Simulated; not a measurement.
# O4Na4Cu4, a composed functional: a self-consistent calculation at fixed positions

Program: an electronic-structure code (development build), plane waves with its own PAW datasets. The cell matches entry 1536949 of the Crystallography Open Database, at 0.982 times its volume per atom.

## Input

Lengths are in Å, energies in eV and positions fractional. Keys for the starting density, mixing and convergence are left out.

```yaml
crystal:
  lattice:
    - [-4.40417766, 4.40417766, 2.31913926]
    - [4.40417766, -4.40417766, 2.31913926]
    - [4.40417766, 4.40417766, -2.31913926]
  atoms:
    - { symbol: O, position: [0.0, 0.2917, 0.2917] }
    - { symbol: O, position: [0.2917, 0.0, 0.2917] }
    - { symbol: O, position: [0.0, 0.7083, 0.7083] }
    - { symbol: O, position: [0.7083, 0.0, 0.7083] }
    - { symbol: Na, position: [0.1736, 0.5, 0.6736] }
    - { symbol: Na, position: [0.5, 0.8264, 0.3264] }
    - { symbol: Na, position: [0.8264, 0.5, 0.3264] }
    - { symbol: Na, position: [0.5, 0.1736, 0.6736] }
    - { symbol: Cu, position: [0.1483, 0.1483, 0.2966] }
    - { symbol: Cu, position: [0.1483, 0.8517, 0.0] }
    - { symbol: Cu, position: [0.8517, 0.8517, 0.7034] }
    - { symbol: Cu, position: [0.8517, 0.1483, 0.0] }
kpoints:
  mp_grid: { grid: [5, 5, 3], shift: [0.0, 0.0, 0.5] }
magnetization:
  spin_polarized: false
scf:
  occupations: { method: cold, width: 0.0278 }
  lower_state_search: "off"
hamiltonian:
  pseudopotentials: { kind: paw }
  xc: { exchange: rpbe, correlation: pbe }
basis:
  ecutwfc: 420
```

## Result

- Free energy: -34756.4794 eV per cell, -2896.3733 eV per atom (its zero depends on the PAW datasets)
- Energy extrapolated to zero smearing: -34756.4794 eV per cell
- Valence electrons: 136
- k-points at the start of the run: 24
- Spin: not polarised

Electrons near each atom are the smooth valence density's integral over a sphere (radii in Å: O 0.95, Na 1.40, Cu 1.40). The spheres may overlap, only waves up to 11 Å⁻¹ are summed, and the values aren't ionic charges.

| Atom | Electrons |
|---|---|
| O 1 | 5.73 |
| O 2 | 5.73 |
| O 3 | 5.73 |
| O 4 | 5.73 |
| Na 5 | 8.44 |
| Na 6 | 8.44 |
| Na 7 | 8.44 |
| Na 8 | 8.44 |
| Cu 9 | 19.23 |
| Cu 10 | 19.23 |
| Cu 11 | 19.23 |
| Cu 12 | 19.23 |

Long-wave Fourier components of the smooth valence density, as the integral over the cell of the density times exp(-iG·r), in electrons:

| h k l | d, Å | Re | Im |
|---|---|---|---|
| 0 0 1 | 6.228 | 4.12 | 0.00 |
| 1 -1 0 | 6.228 | 4.12 | 0.00 |
| 1 -1 1 | 4.404 | -11.2 | 0.00 |
| 1 -1 -1 | 4.404 | -11.2 | 0.00 |
| 0 1 0 | 4.104 | 38.6 | 0.00 |
| 0 1 -1 | 4.104 | 38.6 | 0.00 |
| 1 0 0 | 4.104 | 38.6 | 0.00 |
| 1 0 -1 | 4.104 | 38.6 | 0.00 |
| 0 0 2 | 3.114 | -26.5 | 0.00 |
| 2 -2 0 | 3.114 | -26.5 | 0.00 |
| 0 1 1 | 3.002 | -6.31 | 0.00 |
| 0 1 -2 | 3.002 | -6.31 | 0.00 |
| 1 0 1 | 3.002 | -6.31 | 0.00 |
| 1 0 -2 | 3.002 | -6.31 | 0.00 |

This state isn't known to be the ground state.
